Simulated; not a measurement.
# Al12P11Si, r2SCAN: a self-consistent calculation at fixed positions

Program: an electronic-structure code (development build), plane waves with its own PAW datasets. The cell is a crystal's, with a point defect. It was generated, and needn't be a real material.

## Input

Lengths are in Å, energies in eV and positions fractional. Keys for the starting density, mixing and convergence are left out.

```yaml
crystal:
  lattice:
    - [0.0, 5.4262682, 5.4262682]
    - [5.4262682, 0.0, 5.4262682]
    - [8.13940229, 8.13940229, 0.0]
  atoms:
    - { symbol: Al, position: [0.0, 0.0, 0.0] }
    - { symbol: Al, position: [0.0, 0.0, 0.333333333] }
    - { symbol: Al, position: [0.0, 0.0, 0.666666667] }
    - { symbol: Al, position: [0.0, 0.5, 0.0] }
    - { symbol: Al, position: [0.0, 0.5, 0.333333333] }
    - { symbol: Al, position: [0.012194143, 0.495935286, 0.663956857] }
    - { symbol: Al, position: [0.5, 0.0, 0.0] }
    - { symbol: Al, position: [0.5, 0.0, 0.333333333] }
    - { symbol: Al, position: [0.495935286, 0.012194143, 0.663956857] }
    - { symbol: Al, position: [0.495935286, 0.495935286, 0.008129429] }
    - { symbol: Al, position: [0.5, 0.5, 0.333333333] }
    - { symbol: Al, position: [0.495935286, 0.495935286, 0.663956857] }
    - { symbol: P, position: [0.125, 0.125, 0.083333333] }
    - { symbol: P, position: [0.125, 0.125, 0.416666667] }
    - { symbol: P, position: [0.125, 0.125, 0.75] }
    - { symbol: P, position: [0.125, 0.625, 0.083333333] }
    - { symbol: P, position: [0.125, 0.625, 0.416666667] }
    - { symbol: P, position: [0.125, 0.625, 0.75] }
    - { symbol: P, position: [0.625, 0.125, 0.083333333] }
    - { symbol: P, position: [0.625, 0.125, 0.416666667] }
    - { symbol: P, position: [0.625, 0.125, 0.75] }
    - { symbol: P, position: [0.625, 0.625, 0.083333333] }
    - { symbol: P, position: [0.625, 0.625, 0.416666667] }
    - { symbol: Si, position: [0.625, 0.625, 0.75], spin: 1.0 }
kpoints:
  mp_grid: { grid: [3, 3, 2], shift: [0.0, 0.0, 0.0] }
magnetization:
  spin_polarized: true
scf:
  occupations: { method: fermi_dirac }
hamiltonian:
  pseudopotentials: { kind: paw }
  xc: r2scan
basis:
  ecutwfc: 500
```

## Result

- Free energy: -15489.4585 eV per cell, -645.3941 eV per atom (its zero depends on the PAW datasets)
- Energy extrapolated to zero smearing: -15489.3830 eV per cell
- Valence electrons: 95
- k-points at the start of the run: 8
- Spin: collinear, with every site's spin moment under 0.01 μB

Electrons near each atom are the smooth valence density's integral over a sphere (radii in Å: Al 1.40, P 1.39, Si 1.40). The spheres may overlap, only waves up to 11 Å⁻¹ are summed, and the values aren't ionic charges.

| Atom | Electrons |
|---|---|
| Al 1 | 2.35 |
| Al 2 | 2.35 |
| Al 3 | 2.35 |
| Al 4 | 2.35 |
| Al 5 | 2.35 |
| Al 6 | 2.39 |
| Al 7 | 2.35 |
| Al 8 | 2.35 |
| Al 9 | 2.39 |
| Al 10 | 2.40 |
| Al 11 | 2.36 |
| Al 12 | 2.39 |
| P 13 | 4.83 |
| P 14 | 4.83 |
| P 15 | 4.84 |
| P 16 | 4.84 |
| P 17 | 4.84 |
| P 18 | 4.84 |
| P 19 | 4.84 |
| P 20 | 4.84 |
| P 21 | 4.84 |
| P 22 | 4.84 |
| P 23 | 4.84 |
| Si 24 | 3.49 |

Long-wave Fourier components of the smooth valence density, as its integral over the cell times exp(-iG·r), in electrons:

| h k l | d, Å | Re | Im |
|---|---|---|---|
| 0 0 1 | 9.399 | -0.11 | -1.14 |
| 1 1 1 | 6.646 | -1.12 | -0.15 |
| 0 1 0 | 6.266 | 0.59 | -0.92 |
| 1 0 0 | 6.266 | 0.59 | -0.92 |
| 0 1 1 | 6.266 | 0.87 | 0.82 |
| 1 0 1 | 6.266 | 0.87 | 0.82 |
| 1 1 0 | 5.426 | 0.01 | 1.20 |
| 1 1 2 | 5.426 | 0.20 | -1.05 |
| 0 0 2 | 4.699 | 1.02 | -0.24 |
| 0 1 -1 | 4.559 | -0.76 | -0.64 |
| 1 0 -1 | 4.559 | -0.76 | -0.64 |
| 0 1 2 | 4.559 | -0.79 | 0.80 |
| 1 0 2 | 4.559 | -0.79 | 0.80 |
| 1 -1 0 | 3.837 | -0.84 | 0.00 |

This state isn't known to be the ground state.
